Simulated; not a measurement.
# YbTi, r2SCAN +U with spin-orbit coupling: a self-consistent calculation at fixed positions

Program: an electronic-structure code (development build), plane waves with its own PAW datasets. The cell is a known structure type with other elements put in, then strained and with its atoms displaced. It was generated, and needn't be a real material.

## Input

Lengths are in Å, energies in eV and positions fractional. Keys for the starting density, mixing and convergence are left out.

```yaml
crystal:
  lattice:
    - [3.0345, 0.012092, -0.039626]
    - [0.012092, 2.994957, -0.006981]
    - [-0.055671, -0.009807, 4.197909]
  atoms:
    - { symbol: Yb, position: [0.936237, 0.120268, 0.014161] }
    - { symbol: Ti, position: [0.503966, 0.512025, 0.514454] }
kpoints:
  mp_grid: { grid: [6, 6, 4], shift: [0.0, 0.5, 0.5] }
magnetization:
  noncollinear: true
  spin_orbit: true
scf:
  occupations: { method: fermi_dirac }
hamiltonian:
  pseudopotentials: { kind: paw_fr }
  xc: r2scan
  hubbard:
    projectors: all-electron-ortho-atomic
    sites: [{ species: Yb, l: f, u_eff: 3.78 }]
basis:
  ecutwfc: 500
```

## Result

- Free energy: -16283.6572 eV per cell, -8141.8286 eV per atom (its zero depends on the PAW datasets)
- Energy extrapolated to zero smearing: -16283.6129 eV per cell
- Valence electrons: 36
- k-points at the start of the run: 72
- Spin: spinor wavefunctions, with every site's spin moment under 0.01 μB

Electrons near each atom are the smooth valence density's integral over a sphere (radii in Å: Yb 1.40, Ti 1.40). The spheres may overlap, only waves up to 11 Å⁻¹ are summed, and the values aren't ionic charges.

| Atom | Electrons |
|---|---|
| Yb 1 | 22.48 |
| Ti 2 | 10.96 |

Eigenvalues of the Hubbard occupation matrices (spin and orbital together):

- Yb 1 4f: 0.95 0.95 0.96 0.96 0.97 0.97 0.98 0.98 0.99 0.99 0.99 0.99 0.99 0.99

Long-wave Fourier components of the smooth valence density, as its integral over the cell times exp(-iG·r), in electrons:

| h k l | d, Å | Re | Im |
|---|---|---|---|
| 0 0 1 | 4.197 | 10.2 | -0.90 |
| 1 0 0 | 3.034 | 7.94 | 6.62 |
| 0 1 0 | 2.995 | 4.77 | -10.7 |
| 1 0 -1 | 2.490 | 18.9 | 7.21 |
| 0 1 -1 | 2.443 | 17.2 | -8.74 |
| 0 1 1 | 2.433 | 15.3 | -11.6 |
| 1 0 1 | 2.429 | 19.4 | 3.67 |
| 1 1 0 | 2.140 | 17.1 | -4.96 |
| 1 -1 0 | 2.123 | 10.3 | 11.9 |
| 0 0 2 | 2.098 | 17.4 | -3.14 |
| 1 1 -1 | 1.923 | 6.45 | -2.97 |
| 1 -1 -1 | 1.906 | -0.88 | 10.1 |
| 1 1 1 | 1.890 | 5.73 | -3.96 |
| 1 -1 1 | 1.883 | 0.93 | 9.97 |

This state isn't known to be the ground state.
